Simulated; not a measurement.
# CaMgC2O6Al, PBE: a self-consistent calculation at fixed positions

Program: an electronic-structure code (development build), plane waves with its own PAW datasets. The cell is a crystal's, with a point defect. It was generated, and needn't be a real material.

## Input

Lengths are in Å, energies in eV and positions fractional. Keys for the starting density, mixing and convergence are left out.

```yaml
crystal:
  lattice:
    - [2.525259, 4.3077, 0.02557]
    - [-2.496374, 4.291024, -0.017038]
    - [-2.458719, 1.430246, 5.462449]
  atoms:
    - { symbol: Ca, position: [0.977393, 0.001319, 0.9906] }
    - { symbol: Mg, position: [0.485438, 0.971849, 0.514665] }
    - { symbol: C, position: [0.224407, 0.526719, 0.734296] }
    - { symbol: C, position: [0.75554, 0.491969, 0.26372] }
    - { symbol: O, position: [0.492139, 0.221633, 0.731174] }
    - { symbol: O, position: [0.286413, 0.750566, 0.754303] }
    - { symbol: O, position: [0.966408, 0.512474, 0.738565] }
    - { symbol: O, position: [0.48134, 0.805006, 0.273994] }
    - { symbol: O, position: [0.741715, 0.242888, 0.270312] }
    - { symbol: O, position: [0.045451, 0.434709, 0.273666] }
    - { symbol: Al, position: [0.676847, 0.654151, 0.952709] }
kpoints:
  mp_grid: { grid: [4, 5, 4], shift: [0.0, 0.5, 0.5] }
magnetization:
  spin_polarized: false
scf:
  occupations: { method: fermi_dirac }
  lower_state_search: "off"
hamiltonian:
  pseudopotentials: { kind: paw }
  xc: pbe
basis:
  ecutwfc: 420
```

## Result

- Free energy: -8180.9370 eV per cell, -743.7215 eV per atom (its zero depends on the PAW datasets)
- Energy extrapolated to zero smearing: -8180.8775 eV per cell
- Valence electrons: 67
- k-points at the start of the run: 40
- Spin: not polarised

Electrons near each atom are the smooth valence density's integral over a sphere (radii in Å: Ca 1.40, Mg 1.40, C 1.06, O 0.95, Al 1.40). The spheres may overlap, only waves up to 11 Å⁻¹ are summed, and the values aren't ionic charges.

| Atom | Electrons |
|---|---|
| Ca 1 | 8.63 |
| Mg 2 | 9.51 |
| C 3 | 5.17 |
| C 4 | 5.70 |
| O 5 | 5.78 |
| O 6 | 5.95 |
| O 7 | 5.94 |
| O 8 | 5.74 |
| O 9 | 6.04 |
| O 10 | 5.95 |
| Al 11 | 3.32 |

Long-wave Fourier components of the smooth valence density, as its integral over the cell times exp(-iG·r), in electrons:

| h k l | d, Å | Re | Im |
|---|---|---|---|
| 0 0 1 | 5.482 | -2.81 | 1.56 |
| 1 0 0 | 4.221 | -2.82 | 0.35 |
| 0 1 1 | 4.167 | -4.02 | 0.00 |
| 1 1 0 | 4.158 | -3.76 | -4.33 |
| 0 1 0 | 3.849 | 1.86 | 0.73 |
| 1 0 -1 | 3.819 | 2.17 | 3.14 |
| 1 1 1 | 3.813 | 1.55 | 1.67 |
| 1 0 1 | 3.011 | 22.9 | 0.88 |
| 1 1 -1 | 2.969 | 23.7 | 2.63 |
| 0 1 2 | 2.959 | 21.2 | 2.03 |
| 0 0 2 | 2.741 | -15.9 | 1.49 |
| 0 1 -1 | 2.635 | 1.89 | -0.15 |
| 1 1 2 | 2.615 | 2.52 | 2.63 |
| 1 0 -2 | 2.603 | 0.30 | -0.89 |

This state isn't known to be the ground state.
